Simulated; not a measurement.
# O4I2Bi2Ba2, a composed functional: a self-consistent calculation at fixed positions

Program: an electronic-structure code (development build), plane waves with its own PAW datasets. The cell is a slab in vacuum. It was generated, and needn't be a real material.

## Input

Lengths are in Å, energies in eV and positions fractional. Keys for the starting density, mixing and convergence are left out.

```yaml
crystal:
  lattice:
    - [5.718679, 0.0, 0.0]
    - [0.159403, 5.857221, 0.0]
    - [0.0, 0.0, 22.05169405]
  atoms:
    - { symbol: O, position: [0.018047, 0.423594, 0.45730611] }
    - { symbol: O, position: [0.530712, 0.959962, 0.45333972] }
    - { symbol: O, position: [0.011374, 0.9589, 0.45163358] }
    - { symbol: O, position: [0.495168, 0.451161, 0.45323023] }
    - { symbol: I, position: [0.76899, 0.23694, 0.61454209] }
    - { symbol: I, position: [0.271449, 0.707779, 0.61177152] }
    - { symbol: Bi, position: [0.75076, 0.190608, 0.40522282] }
    - { symbol: Bi, position: [0.266483, 0.215525, 0.49729314] }
    - { symbol: Ba, position: [0.741737, 0.696489, 0.52563784] }
    - { symbol: Ba, position: [0.27651, 0.657393, 0.38545792] }
kpoints:
  mp_grid: { grid: [3, 3, 1], shift: [0.5, 0.5, 0.0] }
magnetization:
  spin_polarized: false
scf:
  occupations: { method: fermi_dirac }
  lower_state_search: "off"
hamiltonian:
  pseudopotentials: { kind: paw }
  xc: { exchange: r2scan, correlation: pbe }
efield:
  axis: 3
  dipole_correction: true
basis:
  ecutwfc: 500
```

## Result

- Free energy: -54081.3176 eV per cell, -5408.1318 eV per atom (its zero depends on the PAW datasets)
- Energy extrapolated to zero smearing: -54081.2549 eV per cell
- Valence electrons: 108
- k-points at the start of the run: 5
- Spin: not polarised

Electrons near each atom are the smooth valence density's integral over a sphere (radii in Å: O 0.95, I 1.40, Bi 1.40, Ba 1.40). The spheres may overlap, only waves up to 11 Å⁻¹ are summed, and the values aren't ionic charges.

| Atom | Electrons |
|---|---|
| O 1 | 5.73 |
| O 2 | 5.69 |
| O 3 | 5.63 |
| O 4 | 5.76 |
| I 5 | 15.08 |
| I 6 | 15.08 |
| Bi 7 | 12.71 |
| Bi 8 | 12.79 |
| Ba 9 | 7.41 |
| Ba 10 | 7.45 |

Long-wave Fourier components of the smooth valence density, as the integral over the cell of the density times exp(-iG·r), in electrons:

| h k l | d, Å | Re | Im |
|---|---|---|---|
| 0 0 1 | 22.052 | -92.3 | 1.94 |
| 0 0 2 | 11.026 | 53.8 | 0.21 |
| 0 0 3 | 7.351 | -11.7 | -8.07 |
| 0 1 0 | 5.857 | -1.26 | -12.4 |
| 1 0 0 | 5.717 | -2.83 | 0.20 |
| 0 1 1 | 5.661 | -3.06 | 9.18 |
| 0 1 -1 | 5.661 | 4.03 | 14.0 |
| 1 0 1 | 5.534 | 3.19 | 1.09 |
| 1 0 -1 | 5.534 | 1.72 | -0.12 |
| 0 0 4 | 5.513 | -16.3 | 19.0 |
| 0 1 2 | 5.173 | 8.24 | -5.14 |
| 0 1 -2 | 5.173 | -5.76 | -13.5 |
| 1 0 2 | 5.075 | -3.29 | -3.25 |
| 1 0 -2 | 5.075 | 0.19 | -1.62 |

This state isn't known to be the ground state.
